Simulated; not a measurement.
# PdBa2O6Ca, PBE: a self-consistent calculation at fixed positions

Program: an electronic-structure code (development build), plane waves with its own PAW datasets. The cell is a known structure type with other elements put in, at an estimated volume. It was generated, and needn't be a real material.

## Input

Lengths are in Å, energies in eV and positions fractional. Keys for the starting density, mixing and convergence are left out.

```yaml
crystal:
  lattice:
    - [0.0, 5.83967046, 0.0]
    - [5.83967046, 0.0, 0.0]
    - [2.91983474, 2.91983474, -4.14742298]
  atoms:
    - { symbol: Pd, position: [0.0, 0.0, 0.0] }
    - { symbol: Ba, position: [0.75, 0.25, 0.5] }
    - { symbol: Ba, position: [0.25, 0.75, 0.5] }
    - { symbol: O, position: [0.257, 0.212, 0.0] }
    - { symbol: O, position: [0.212, 0.743, 0.0] }
    - { symbol: O, position: [0.743, 0.788, 0.0] }
    - { symbol: O, position: [0.788, 0.257, 0.0] }
    - { symbol: O, position: [0.231, 0.231, 0.538] }
    - { symbol: O, position: [0.769, 0.769, 0.462] }
    - { symbol: Ca, position: [0.5, 0.5, 0.0] }
kpoints:
  mp_grid: { grid: [4, 4, 4], shift: [0.0, 0.0, 0.5] }
magnetization:
  spin_polarized: true
  magnetic_field: 15.58
scf:
  occupations: { method: methfessel_paxton, width: 0.0885 }
hamiltonian:
  pseudopotentials: { kind: paw }
  xc: pbe
basis:
  ecutwfc: 420
```

## Result

- Free energy: -24096.5513 eV per cell, -2409.6551 eV per atom (its zero depends on the PAW datasets)
- Energy extrapolated to zero smearing: -24096.5511 eV per cell
- Valence electrons: 84
- k-points at the start of the run: 32 (the crystal's symmetry wasn't imposed)
- Spin: collinear
- Total spin moment of the cell: about 2.0 μB

Electrons near each atom are the smooth valence density's integral over a sphere (radii in Å: Pd 1.40, Ba 1.40, O 0.95, Ca 1.40). The spheres may overlap, only waves up to 11 Å⁻¹ are summed, and the values aren't ionic charges. The spin moments are the program's own, from other spheres that don't overlap.

| Atom | Electrons | Spin moment, μB |
|---|---|---|
| Pd 1 | 18.32 | 0.50 |
| Ba 2 | 7.38 | 0.02 |
| Ba 3 | 7.38 | 0.02 |
| O 4 | 5.63 | 0.19 |
| O 5 | 5.63 | 0.19 |
| O 6 | 5.63 | 0.19 |
| O 7 | 5.63 | 0.19 |
| O 8 | 5.64 | 0.22 |
| O 9 | 5.64 | 0.22 |
| Ca 10 | 8.97 | -0.01 |

Long-wave Fourier components of the smooth valence density, as its integral over the cell times exp(-iG·r), in electrons:

| h k l | d, Å | Re | Im |
|---|---|---|---|
| 0 1 0 | 4.775 | 10.4 | 0.00 |
| 1 0 0 | 4.775 | 10.4 | 0.00 |
| 0 1 1 | 4.775 | 10.4 | 0.00 |
| 1 0 1 | 4.775 | 10.4 | 0.00 |
| 0 0 1 | 4.147 | 20.8 | 0.00 |
| 1 -1 0 | 4.129 | 20.2 | 0.00 |
| 1 1 1 | 4.129 | 20.2 | 0.00 |
| 1 1 0 | 2.926 | 14.4 | 0.00 |
| 1 -1 1 | 2.926 | 14.4 | 0.00 |
| 1 -1 -1 | 2.926 | 14.4 | 0.00 |
| 1 1 2 | 2.926 | 14.4 | 0.00 |
| 0 2 1 | 2.920 | 15.3 | 0.00 |
| 2 0 1 | 2.920 | 15.3 | 0.00 |
| 0 1 -1 | 2.499 | 3.60 | 0.00 |

This state isn't known to be the ground state.
